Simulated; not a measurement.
# Mn2W2O8, PBE: a self-consistent calculation at fixed positions

Program: an electronic-structure code (development build), plane waves with its own PAW datasets. The cell is a known structure type with other elements put in, then strained and with its atoms displaced. It was generated, and needn't be a real material.

## Input

Lengths are in Å, energies in eV and positions fractional. Keys for the starting density, mixing and convergence are left out.

```yaml
crystal:
  lattice:
    - [-3.287151, 3.402083, 3.337253]
    - [3.249371, -3.356352, 3.252735]
    - [3.320356, 3.387955, -3.289938]
  atoms:
    - { symbol: Mn, position: [0.495439, 0.499192, 0.009987] }
    - { symbol: Mn, position: [0.988572, 0.496677, 0.498956] }
    - { symbol: W, position: [0.268355, 0.006373, 0.245095] }
    - { symbol: W, position: [0.737375, 0.987348, 0.770184] }
    - { symbol: O, position: [0.270194, 0.316878, 0.549456] }
    - { symbol: O, position: [0.277007, 0.719528, 0.949093] }
    - { symbol: O, position: [0.730437, 0.280793, 0.042591] }
    - { symbol: O, position: [0.727129, 0.69204, 0.458316] }
    - { symbol: O, position: [0.180185, 0.20226, 0.985964] }
    - { symbol: O, position: [0.714026, 0.203087, 0.514413] }
    - { symbol: O, position: [0.815999, 0.800085, 0.019105] }
    - { symbol: O, position: [0.284662, 0.803301, 0.487054] }
kpoints:
  mp_grid: { grid: [4, 4, 4], shift: [0.5, 0.5, 0.5] }
magnetization:
  spin_polarized: false
scf:
  occupations: { method: fermi_dirac }
  lower_state_search: "off"
hamiltonian:
  pseudopotentials: { kind: paw }
  xc: pbe
basis:
  ecutwfc: 420
```

## Result

- Free energy: -33103.4899 eV per cell, -2758.6242 eV per atom (its zero depends on the PAW datasets)
- Energy extrapolated to zero smearing: -33103.1849 eV per cell
- Valence electrons: 106
- k-points at the start of the run: 32
- Spin: not polarised

Electrons near each atom are the smooth valence density's integral over a sphere (radii in Å: Mn 1.40, W 1.40, O 0.95). The spheres may overlap, only waves up to 11 Å⁻¹ are summed, and the values aren't ionic charges.

| Atom | Electrons |
|---|---|
| Mn 1 | 14.53 |
| Mn 2 | 14.48 |
| W 3 | 12.38 |
| W 4 | 12.53 |
| O 5 | 5.58 |
| O 6 | 5.64 |
| O 7 | 5.68 |
| O 8 | 5.63 |
| O 9 | 5.64 |
| O 10 | 5.63 |
| O 11 | 5.64 |
| O 12 | 5.62 |

Long-wave Fourier components of the smooth valence density, as its integral over the cell times exp(-iG·r), in electrons:

| h k l | d, Å | Re | Im |
|---|---|---|---|
| 1 0 0 | 4.762 | -2.92 | 0.63 |
| 0 0 1 | 4.744 | 1.47 | -0.54 |
| 1 -1 0 | 4.698 | -0.48 | 0.25 |
| 0 1 -1 | 4.696 | 2.98 | -0.40 |
| 1 0 -1 | 4.679 | -4.50 | -1.06 |
| 0 1 0 | 4.626 | -4.40 | 0.09 |
| 1 -1 1 | 3.395 | 5.57 | 1.67 |
| 1 1 -1 | 3.295 | 39.6 | 2.25 |
| 1 -1 -1 | 3.285 | 39.8 | 2.05 |
| 1 0 1 | 2.759 | -22.4 | 0.38 |
| 2 -1 0 | 2.752 | -21.9 | -0.93 |
| 0 1 -2 | 2.744 | -22.4 | -2.98 |
| 2 0 -1 | 2.720 | -0.94 | 0.49 |
| 1 -2 1 | 2.715 | -22.4 | 1.72 |

This state isn't known to be the ground state.
